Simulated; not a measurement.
# Ni4I8, PBE: a self-consistent calculation at fixed positions

Program: an electronic-structure code (development build), plane waves with its own PAW datasets. The cell is a crystal's, with a point defect. It was generated, and needn't be a real material.

## Input

Lengths are in Å, energies in eV and positions fractional. Keys for the starting density, mixing and convergence are left out.

```yaml
crystal:
  lattice:
    - [3.83954, 6.681889, -0.048133]
    - [-4.003894, 6.776779, -0.077884]
    - [-1.94954, 1.084103, 6.630526]
  atoms:
    - { symbol: Ni, position: [0.003722, 0.991227, 0.996355] }
    - { symbol: Ni, position: [0.995111, 0.499754, 0.01082] }
    - { symbol: Ni, position: [0.507668, 0.997543, 0.003338] }
    - { symbol: I, position: [0.500719, 0.504852, 0.99084] }
    - { symbol: I, position: [0.107195, 0.260415, 0.74291] }
    - { symbol: Ni, position: [0.140807, 0.751258, 0.746279] }
    - { symbol: I, position: [0.620965, 0.243664, 0.752952] }
    - { symbol: I, position: [0.614133, 0.759513, 0.743897] }
    - { symbol: I, position: [0.3688, 0.263158, 0.239278] }
    - { symbol: I, position: [0.384893, 0.743072, 0.246123] }
    - { symbol: I, position: [0.865349, 0.258957, 0.249516] }
    - { symbol: I, position: [0.867486, 0.754365, 0.247868] }
kpoints:
  mp_grid: { grid: [3, 3, 3], shift: [0.5, 0.5, 0.0] }
magnetization:
  spin_polarized: false
scf:
  occupations: { method: fermi_dirac }
  lower_state_search: "off"
hamiltonian:
  pseudopotentials: { kind: paw }
  xc: pbe
basis:
  ecutwfc: 420
```

## Result

- Free energy: -83455.5255 eV per cell, -6954.6271 eV per atom (its zero depends on the PAW datasets)
- Energy extrapolated to zero smearing: -83455.2094 eV per cell
- Valence electrons: 208
- k-points at the start of the run: 14
- Spin: not polarised

Electrons near each atom are the smooth valence density's integral over a sphere (radii in Å: Ni 1.38, I 1.40). The spheres may overlap, only waves up to 11 Å⁻¹ are summed, and the values aren't ionic charges.

| Atom | Electrons |
|---|---|
| Ni 1 | 17.17 |
| Ni 2 | 17.22 |
| Ni 3 | 17.28 |
| I 4 | 15.16 |
| I 5 | 15.02 |
| Ni 6 | 17.02 |
| I 7 | 15.09 |
| I 8 | 15.06 |
| I 9 | 15.08 |
| I 10 | 15.07 |
| I 11 | 15.13 |
| I 12 | 15.06 |

Long-wave Fourier components of the smooth valence density, as its integral over the cell times exp(-iG·r), in electrons:

| h k l | d, Å | Re | Im |
|---|---|---|---|
| 1 1 0 | 6.653 | 0.47 | 0.13 |
| 0 0 1 | 6.647 | 65.7 | 1.58 |
| 1 0 0 | 6.609 | 0.94 | 0.18 |
| 0 1 0 | 6.508 | 0.30 | 3.49 |
| 0 1 1 | 5.604 | 0.23 | 3.77 |
| 1 0 -1 | 5.140 | -2.72 | 0.06 |
| 1 1 1 | 5.096 | -2.60 | 6.58 |
| 1 1 -1 | 4.388 | -1.99 | -3.81 |
| 1 0 1 | 4.335 | 5.82 | 1.51 |
| 0 1 -1 | 4.061 | 5.72 | -2.15 |
| 2 1 0 | 3.853 | 5.86 | -5.88 |
| 1 2 0 | 3.793 | 3.02 | 6.28 |
| 1 -1 0 | 3.768 | -7.51 | 2.68 |
| 1 -1 -1 | 3.753 | -3.28 | 3.68 |

This state isn't known to be the ground state.
